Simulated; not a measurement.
# S4Na2Cr2, r2SCAN +U: a self-consistent calculation at fixed positions

Program: an electronic-structure code (development build), plane waves with its own PAW datasets. The cell is strained, with displaced atoms. It was generated, and needn't be a real material.

## Input

Lengths are in Å, energies in eV and positions fractional. Keys for the starting density, mixing and convergence are left out.

```yaml
crystal:
  lattice:
    - [5.250586, 3.067607, 0.018308]
    - [-1.718029, 3.011892, 0.010963]
    - [1.757021, 1.050002, 6.522586]
  atoms:
    - { symbol: S, position: [0.220246, 0.482605, 0.785338] }
    - { symbol: S, position: [0.7217, 0.021074, 0.798154] }
    - { symbol: S, position: [0.25754, 0.01624, 0.213815] }
    - { symbol: S, position: [0.739069, 0.435449, 0.221461] }
    - { symbol: Na, position: [0.9783, 0.520431, 0.546054] }
    - { symbol: Na, position: [0.503571, 0.974987, 0.491049] }
    - { symbol: Cr, position: [0.023988, 0.048638, 0.984123] }
    - { symbol: Cr, position: [0.523663, 0.48768, 0.978134] }
kpoints:
  mp_grid: { grid: [3, 5, 3], shift: [0.0, 0.5, 0.5] }
magnetization:
  spin_polarized: true
scf:
  occupations: { method: fermi_dirac }
hamiltonian:
  pseudopotentials: { kind: paw }
  xc: r2scan
  hubbard:
    projectors: all-electron-ortho-atomic
    sites: [{ species: Cr, l: d, u_eff: 4.64 }]
basis:
  ecutwfc: 500
```

## Result

- Free energy: -13369.2896 eV per cell, -1671.1612 eV per atom (its zero depends on the PAW datasets)
- Energy extrapolated to zero smearing: -13369.2877 eV per cell
- Valence electrons: 70
- k-points at the start of the run: 23
- Spin: collinear
- Total spin moment of the cell: about 6.0 μB

Electrons near each atom are the smooth valence density's integral over a sphere (radii in Å: S 1.32, Na 1.40, Cr 1.40). The spheres may overlap, only waves up to 11 Å⁻¹ are summed, and the values aren't ionic charges. The spin moments are the program's own, from other spheres that don't overlap.

| Atom | Electrons | Spin moment, μB |
|---|---|---|
| S 1 | 5.62 | -0.14 |
| S 2 | 5.66 | -0.13 |
| S 3 | 5.40 | -0.23 |
| S 4 | 5.44 | -0.21 |
| Na 5 | 8.44 | -0.01 |
| Na 6 | 8.42 | 0.00 |
| Cr 7 | 13.38 | 2.89 |
| Cr 8 | 13.40 | 2.91 |

Long-wave Fourier components of the smooth valence density, as the integral over the cell of the density times exp(-iG·r), in electrons:

| h k l | d, Å | Re | Im |
|---|---|---|---|
| 0 0 1 | 6.516 | 13.6 | 4.62 |
| 1 0 0 | 5.796 | -0.61 | 1.26 |
| 1 0 1 | 5.177 | 0.05 | 1.73 |
| 1 0 -1 | 3.798 | 0.49 | -3.58 |
| 0 1 0 | 3.467 | -0.23 | -4.35 |
| 1 0 2 | 3.298 | -1.04 | -4.17 |
| 0 0 2 | 3.258 | 20.6 | 2.24 |
| 0 1 1 | 3.069 | -0.73 | -8.78 |
| 0 1 -1 | 3.053 | 0.23 | -2.95 |
| 2 0 1 | 3.007 | 4.37 | -3.47 |
| 1 1 0 | 2.986 | 4.24 | -5.41 |
| 1 -1 0 | 2.965 | 3.46 | -1.10 |
| 2 0 0 | 2.898 | 20.5 | -5.90 |
| 1 1 1 | 2.897 | 20.9 | -4.48 |

This state isn't known to be the ground state.
